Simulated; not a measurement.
# Ge2Cl6Rb, PBE: a self-consistent calculation at fixed positions

Program: an electronic-structure code (development build), plane waves with its own PAW datasets. The cell is a crystal's, with a point defect. It was generated, and needn't be a real material.

## Input

Lengths are in Å, energies in eV and positions fractional. Keys for the starting density, mixing and convergence are left out.

```yaml
crystal:
  lattice:
    - [7.954226, 0.055102, 0.213197]
    - [0.04788, 6.689493, 0.063875]
    - [-1.476303, 0.039963, 5.551287]
  atoms:
    - { symbol: Ge, position: [0.119795, 0.217617, 0.070133] }
    - { symbol: Ge, position: [0.880771, 0.768402, 0.907631] }
    - { symbol: Cl, position: [0.126421, 0.268967, 0.645786] }
    - { symbol: Cl, position: [0.886896, 0.775991, 0.322776] }
    - { symbol: Cl, position: [0.319513, 0.013143, 0.201009] }
    - { symbol: Cl, position: [0.71121, 0.521423, 0.806919] }
    - { symbol: Cl, position: [0.688652, 0.994001, 0.833494] }
    - { symbol: Cl, position: [0.299542, 0.508872, 0.157378] }
    - { symbol: Rb, position: [0.288987, 0.746329, 0.685002] }
kpoints:
  mp_grid: { grid: [3, 3, 3], shift: [0.0, 0.5, 0.0] }
magnetization:
  spin_polarized: false
scf:
  occupations: { method: methfessel_paxton, width: 0.1082 }
hamiltonian:
  pseudopotentials: { kind: paw }
  xc: pbe
total_charge: -2
basis:
  ecutwfc: 420
```

## Result

- Free energy: -18335.9469 eV per cell, -2037.3274 eV per atom (its zero depends on the PAW datasets)
- Energy extrapolated to zero smearing: -18335.9473 eV per cell
- Valence electrons: 81
- k-points at the start of the run: 14
- Spin: not polarised

Electrons near each atom are the smooth valence density's integral over a sphere (radii in Å: Ge 1.40, Cl 1.28, Rb 1.40). The spheres may overlap, only waves up to 11 Å⁻¹ are summed, and the values aren't ionic charges.

| Atom | Electrons |
|---|---|
| Ge 1 | 13.07 |
| Ge 2 | 13.27 |
| Cl 3 | 6.24 |
| Cl 4 | 6.26 |
| Cl 5 | 6.40 |
| Cl 6 | 6.35 |
| Cl 7 | 6.37 |
| Cl 8 | 6.29 |
| Rb 9 | 7.49 |

Long-wave Fourier components of the smooth valence density, as its integral over the cell times exp(-iG·r), in electrons:

| h k l | d, Å | Re | Im |
|---|---|---|---|
| 1 0 0 | 7.741 | 18.0 | -7.69 |
| 0 1 0 | 6.688 | 4.10 | 8.32 |
| 0 0 1 | 5.588 | 22.4 | 7.16 |
| 1 0 -1 | 5.128 | 22.9 | 3.17 |
| 1 1 0 | 5.107 | -16.5 | -0.71 |
| 1 -1 0 | 5.016 | 19.9 | 1.96 |
| 0 1 1 | 4.327 | -6.00 | -4.12 |
| 0 1 -1 | 4.250 | 11.5 | 0.72 |
| 1 0 1 | 4.103 | -4.91 | 2.04 |
| 1 -1 -1 | 4.079 | 14.4 | 4.49 |
| 1 1 -1 | 4.061 | -8.59 | -1.63 |
| 2 0 0 | 3.870 | -16.7 | 3.29 |
| 2 0 -1 | 3.595 | -7.54 | 4.52 |
| 1 1 1 | 3.534 | -10.8 | 3.31 |

This state isn't known to be the ground state.
